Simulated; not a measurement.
# Cd2Cu2Br2S4, BLYP: a self-consistent calculation at fixed positions

Program: an electronic-structure code (development build), plane waves with its own PAW datasets. The cell is a known structure type with other elements put in, at an estimated volume. It was generated, and needn't be a real material.

## Input

Lengths are in Å, energies in eV and positions fractional. Keys for the starting density, mixing and convergence are left out.

```yaml
crystal:
  lattice:
    - [0.0, 3.83418709, 0.0]
    - [6.20092759, -1.91709355, 0.0]
    - [0.17103831, 0.0, -9.15763825]
  atoms:
    - { symbol: Cd, position: [0.28313, 0.56626, 0.30409] }
    - { symbol: Cd, position: [0.71687, 0.43374, 0.69591] }
    - { symbol: Cu, position: [0.0, 0.0, 0.5] }
    - { symbol: Cu, position: [0.0, 0.0, 0.0] }
    - { symbol: Br, position: [0.63792, 0.27584, 0.0724] }
    - { symbol: Br, position: [0.36208, 0.72416, 0.9276] }
    - { symbol: S, position: [0.9196, 0.8392, 0.2559] }
    - { symbol: S, position: [0.0804, 0.1608, 0.7441] }
    - { symbol: S, position: [0.3567, 0.7134, 0.5534] }
    - { symbol: S, position: [0.6433, 0.2866, 0.4466] }
kpoints:
  mp_grid: { grid: [5, 3, 2], shift: [0.0, 0.5, 0.5] }
magnetization:
  spin_polarized: false
scf:
  occupations: { method: gaussian, width: 0.0279 }
  lower_state_search: "off"
hamiltonian:
  pseudopotentials: { kind: paw }
  xc: blyp
basis:
  ecutwfc: 420
```

## Result

- Free energy: -39025.1451 eV per cell, -3902.5145 eV per atom (its zero depends on the PAW datasets)
- Energy extrapolated to zero smearing: -39025.1416 eV per cell
- Valence electrons: 116
- k-points at the start of the run: 15
- Spin: not polarised

Electrons near each atom are the smooth valence density's integral over a sphere (radii in Å: Cd 1.40, Cu 1.40, Br 1.40, S 1.32). The spheres may overlap, only waves up to 11 Å⁻¹ are summed, and the values aren't ionic charges.

| Atom | Electrons |
|---|---|
| Cd 1 | 18.70 |
| Cd 2 | 18.70 |
| Cu 3 | 18.22 |
| Cu 4 | 18.19 |
| Br 5 | 6.04 |
| Br 6 | 6.04 |
| S 7 | 5.22 |
| S 8 | 5.22 |
| S 9 | 5.19 |
| S 10 | 5.19 |

Long-wave Fourier components of the smooth valence density, as its integral over the cell times exp(-iG·r), in electrons:

| h k l | d, Å | Re | Im |
|---|---|---|---|
| 0 0 1 | 9.158 | -12.0 | 0.00 |
| 0 1 0 | 6.200 | 3.72 | 0.00 |
| 0 1 1 | 5.179 | 24.1 | 0.00 |
| 0 1 -1 | 5.090 | -2.64 | 0.00 |
| 0 0 2 | 4.579 | 11.7 | 0.00 |
| 0 1 2 | 3.716 | 37.0 | 0.00 |
| 1 0 0 | 3.663 | 21.7 | 0.00 |
| 1 -1 0 | 3.663 | 21.7 | 0.00 |
| 0 1 -2 | 3.651 | 56.7 | 0.00 |
| 1 0 1 | 3.408 | -18.2 | 0.00 |
| 1 -1 -1 | 3.408 | -18.2 | 0.00 |
| 1 0 -1 | 3.395 | 21.0 | 0.00 |
| 1 -1 1 | 3.395 | 21.0 | 0.00 |
| 0 2 0 | 3.100 | 34.7 | 0.00 |

This state isn't known to be the ground state.
